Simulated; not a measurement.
# Sr2Ni2S4, r2SCAN +U: a self-consistent calculation at fixed positions

Program: an electronic-structure code (development build), plane waves with its own PAW datasets. The cell is a known structure type with other elements put in, at an estimated volume. It was generated, and needn't be a real material.

## Input

Lengths are in Å, energies in eV and positions fractional. Keys for the starting density, mixing and convergence are left out.

```yaml
crystal:
  lattice:
    - [4.059768, 0.0, 0.0]
    - [2.029884, -9.274774, 0.0]
    - [0.0, 0.0, -4.438423]
  atoms:
    - { symbol: Sr, position: [0.331, 0.338, 0.75], spin: 0.0 }
    - { symbol: Sr, position: [0.669, 0.662, 0.25], spin: 0.0 }
    - { symbol: Ni, position: [0.061, 0.878, 0.75], spin: 2.0 }
    - { symbol: Ni, position: [0.939, 0.122, 0.25], spin: 2.0 }
    - { symbol: S, position: [0.945, 0.11, 0.75], spin: 0.0 }
    - { symbol: S, position: [0.055, 0.89, 0.25], spin: 0.0 }
    - { symbol: S, position: [0.181, 0.638, 0.75], spin: 0.0 }
    - { symbol: S, position: [0.819, 0.362, 0.25], spin: 0.0 }
kpoints:
  mp_grid: { grid: [5, 2, 4], shift: [0.0, 0.5, 0.5] }
magnetization:
  spin_polarized: true
scf:
  occupations: { method: fermi_dirac }
hamiltonian:
  pseudopotentials: { kind: paw }
  xc: r2scan
  hubbard:
    projectors: all-electron-ortho-atomic
    sites:
      - { species: Ni, l: d, u_eff: 6.21 }
      - { species: S, l: p, u_eff: 0.0 }
    v: [{ species: [Ni, S], l: [d, p], v: 1.16, r_cut: 2.582 }]
basis:
  ecutwfc: 500
```

## Result

- Free energy: -22431.0713 eV per cell, -2803.8839 eV per atom (its zero depends on the PAW datasets)
- Energy extrapolated to zero smearing: -22431.0712 eV per cell
- Valence electrons: 80
- k-points at the start of the run: 10
- Spin: collinear
- Total spin moment of the cell: about 0.0 μB

Electrons near each atom are the smooth valence density's integral over a sphere (radii in Å: Sr 1.40, Ni 1.38, S 1.32). The spheres may overlap, only waves up to 11 Å⁻¹ are summed, and the values aren't ionic charges. The spin moments are the program's own, from other spheres that don't overlap.

| Atom | Electrons | Spin moment, μB |
|---|---|---|
| Sr 1 | 8.10 | 0.00 |
| Sr 2 | 8.10 | 0.00 |
| Ni 3 | 17.98 | -0.06 |
| Ni 4 | 17.98 | -0.06 |
| S 5 | 5.63 | 0.02 |
| S 6 | 5.63 | 0.02 |
| S 7 | 5.49 | 0.00 |
| S 8 | 5.49 | 0.00 |

Long-wave Fourier components of the smooth valence density, as its integral over the cell times exp(-iG·r), in electrons:

| h k l | d, Å | Re | Im |
|---|---|---|---|
| 0 1 0 | 9.275 | 16.9 | 0.00 |
| 0 2 0 | 4.637 | -4.65 | 0.00 |
| 0 1 1 | 4.004 | -11.6 | 0.00 |
| 0 1 -1 | 4.004 | 11.6 | 0.00 |
| 1 0 0 | 3.966 | 32.4 | 0.00 |
| 1 1 0 | 3.966 | 32.4 | 0.00 |
| 1 2 0 | 3.394 | 19.2 | 0.00 |
| 1 -1 0 | 3.394 | 19.2 | 0.00 |
| 0 2 1 | 3.207 | -25.0 | 0.00 |
| 0 2 -1 | 3.207 | 25.0 | 0.00 |
| 0 3 0 | 3.092 | -6.57 | 0.00 |
| 1 0 1 | 2.957 | 21.1 | 0.00 |
| 1 0 -1 | 2.957 | -21.1 | 0.00 |
| 1 1 1 | 2.957 | -21.1 | 0.00 |

This state isn't known to be the ground state.
